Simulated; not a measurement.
# WK3F6S4Si2, PBE: a self-consistent calculation at fixed positions

Program: an electronic-structure code (development build), plane waves with its own PAW datasets. The cell is a stack of two films. It was generated, and needn't be a real material.

## Input

Lengths are in Å, energies in eV and positions fractional. Keys for the starting density, mixing and convergence are left out.

```yaml
crystal:
  lattice:
    - [6.158798, 0.098155, -0.004439]
    - [2.807329, -5.092196, 0.145591]
    - [-0.00762, -0.299406, 10.223648]
  atoms:
    - { symbol: W, position: [0.444707, 0.469389, 0.21347] }
    - { symbol: K, position: [0.781983, 0.813523, 0.346659] }
    - { symbol: K, position: [0.111319, 0.164064, 0.074552] }
    - { symbol: K, position: [0.111293, 0.1655, 0.481631] }
    - { symbol: F, position: [0.696916, 0.363827, 0.319238] }
    - { symbol: F, position: [0.309426, 0.747105, 0.323371] }
    - { symbol: F, position: [0.162217, 0.627513, 0.099607] }
    - { symbol: F, position: [0.576666, 0.213932, 0.100529] }
    - { symbol: F, position: [0.569054, 0.615247, 0.091374] }
    - { symbol: F, position: [0.294578, 0.358342, 0.314305] }
    - { symbol: S, position: [0.516593, 0.751196, 0.933412] }
    - { symbol: S, position: [0.632395, 0.723533, 0.638809] }
    - { symbol: S, position: [0.241044, 0.444993, 0.722654] }
    - { symbol: S, position: [0.877149, 0.100591, 0.816592] }
    - { symbol: Si, position: [0.574165, 0.482895, 0.784255] }
    - { symbol: Si, position: [0.925553, 0.838997, 0.678402] }
kpoints:
  mp_grid: { grid: [4, 4, 2], shift: [0.0, 0.0, 0.5] }
magnetization:
  spin_polarized: false
scf:
  occupations: { method: fermi_dirac }
  lower_state_search: "off"
hamiltonian:
  pseudopotentials: { kind: paw }
  xc: pbe
basis:
  ecutwfc: 420
```

## Result

- Free energy: -24730.5741 eV per cell, -1545.6609 eV per atom (its zero depends on the PAW datasets)
- Energy extrapolated to zero smearing: -24730.4402 eV per cell
- Valence electrons: 115
- k-points at the start of the run: 16
- Spin: not polarised

Electrons near each atom are the smooth valence density's integral over a sphere (radii in Å: W 1.40, K 1.40, F 0.96, S 1.32, Si 1.40). The spheres may overlap, only waves up to 11 Å⁻¹ are summed, and the values aren't ionic charges.

| Atom | Electrons |
|---|---|
| W 1 | 15.17 |
| K 2 | 7.82 |
| K 3 | 7.83 |
| K 4 | 7.85 |
| F 5 | 6.90 |
| F 6 | 6.80 |
| F 7 | 6.76 |
| F 8 | 6.82 |
| F 9 | 6.94 |
| F 10 | 6.97 |
| S 11 | 5.76 |
| S 12 | 5.49 |
| S 13 | 5.39 |
| S 14 | 5.59 |
| Si 15 | 3.90 |
| Si 16 | 3.71 |

Long-wave Fourier components of the smooth valence density, as its integral over the cell times exp(-iG·r), in electrons:

| h k l | d, Å | Re | Im |
|---|---|---|---|
| 0 0 1 | 10.211 | 7.61 | -30.6 |
| 1 0 0 | 5.439 | -16.6 | -7.12 |
| 0 1 0 | 5.130 | -19.2 | -1.58 |
| 1 1 0 | 5.119 | 17.3 | 1.36 |
| 0 0 2 | 5.105 | -15.5 | -5.87 |
| 1 0 -1 | 4.859 | -0.80 | -16.0 |
| 1 0 1 | 4.744 | -18.8 | 13.1 |
| 0 1 1 | 4.694 | -10.2 | 14.6 |
| 1 1 1 | 4.633 | 17.7 | -10.3 |
| 1 1 -1 | 4.521 | 1.80 | 13.3 |
| 0 1 -1 | 4.481 | -0.87 | -15.5 |
| 1 0 -2 | 3.777 | 17.1 | -5.29 |
| 0 1 2 | 3.728 | 15.0 | 6.58 |
| 1 1 2 | 3.671 | -7.83 | -19.8 |

This state isn't known to be the ground state.
